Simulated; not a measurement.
# AuCa, PBE: a self-consistent calculation at fixed positions

Program: an electronic-structure code (development build), plane waves with its own PAW datasets. The cell is a known structure type with other elements put in, at an estimated volume. It was generated, and needn't be a real material.

## Input

Lengths are in Å, energies in eV and positions fractional. Keys for the starting density, mixing and convergence are left out.

```yaml
crystal:
  lattice:
    - [3.709575, 0.0, 0.0]
    - [0.0, 3.709575, 0.0]
    - [0.0, 0.0, 3.709575]
  atoms:
    - { symbol: Au, position: [0.0, 0.0, 0.0] }
    - { symbol: Ca, position: [0.5, 0.5, 0.5] }
kpoints:
  mp_grid: { grid: [5, 5, 5], shift: [0.0, 0.0, 0.0] }
magnetization:
  spin_polarized: false
scf:
  occupations: { method: fermi_dirac }
  lower_state_search: "off"
hamiltonian:
  pseudopotentials: { kind: paw }
  xc: pbe
basis:
  ecutwfc: 420
```

## Result

- Free energy: -14967.7499 eV per cell, -7483.8750 eV per atom (its zero depends on the PAW datasets)
- Energy extrapolated to zero smearing: -14967.7287 eV per cell
- Valence electrons: 29
- k-points at the start of the run: 10
- Spin: not polarised

Electrons near each atom are the smooth valence density's integral over a sphere (radii in Å: Au 1.40, Ca 1.40). The spheres may overlap, only waves up to 11 Å⁻¹ are summed, and the values aren't ionic charges.

| Atom | Electrons |
|---|---|
| Au 1 | 17.78 |
| Ca 2 | 8.41 |

Long-wave Fourier components of the smooth valence density, as the integral over the cell of the density times exp(-iG·r), in electrons:

| h k l | d, Å | Re | Im |
|---|---|---|---|
| 0 0 1 | 3.710 | 7.24 | 0.00 |
| 0 1 0 | 3.710 | 7.24 | 0.00 |
| 1 0 0 | 3.710 | 7.24 | 0.00 |
| 0 1 1 | 2.623 | 15.2 | 0.00 |
| 0 1 -1 | 2.623 | 15.2 | 0.00 |
| 1 0 1 | 2.623 | 15.2 | 0.00 |
| 1 0 -1 | 2.623 | 15.2 | 0.00 |
| 1 1 0 | 2.623 | 15.2 | 0.00 |
| 1 -1 0 | 2.623 | 15.2 | 0.00 |
| 1 1 1 | 2.142 | 3.83 | 0.00 |
| 1 1 -1 | 2.142 | 3.83 | 0.00 |
| 1 -1 1 | 2.142 | 3.83 | 0.00 |
| 1 -1 -1 | 2.142 | 3.83 | 0.00 |
| 0 0 2 | 1.855 | 9.32 | 0.00 |

This state isn't known to be the ground state.
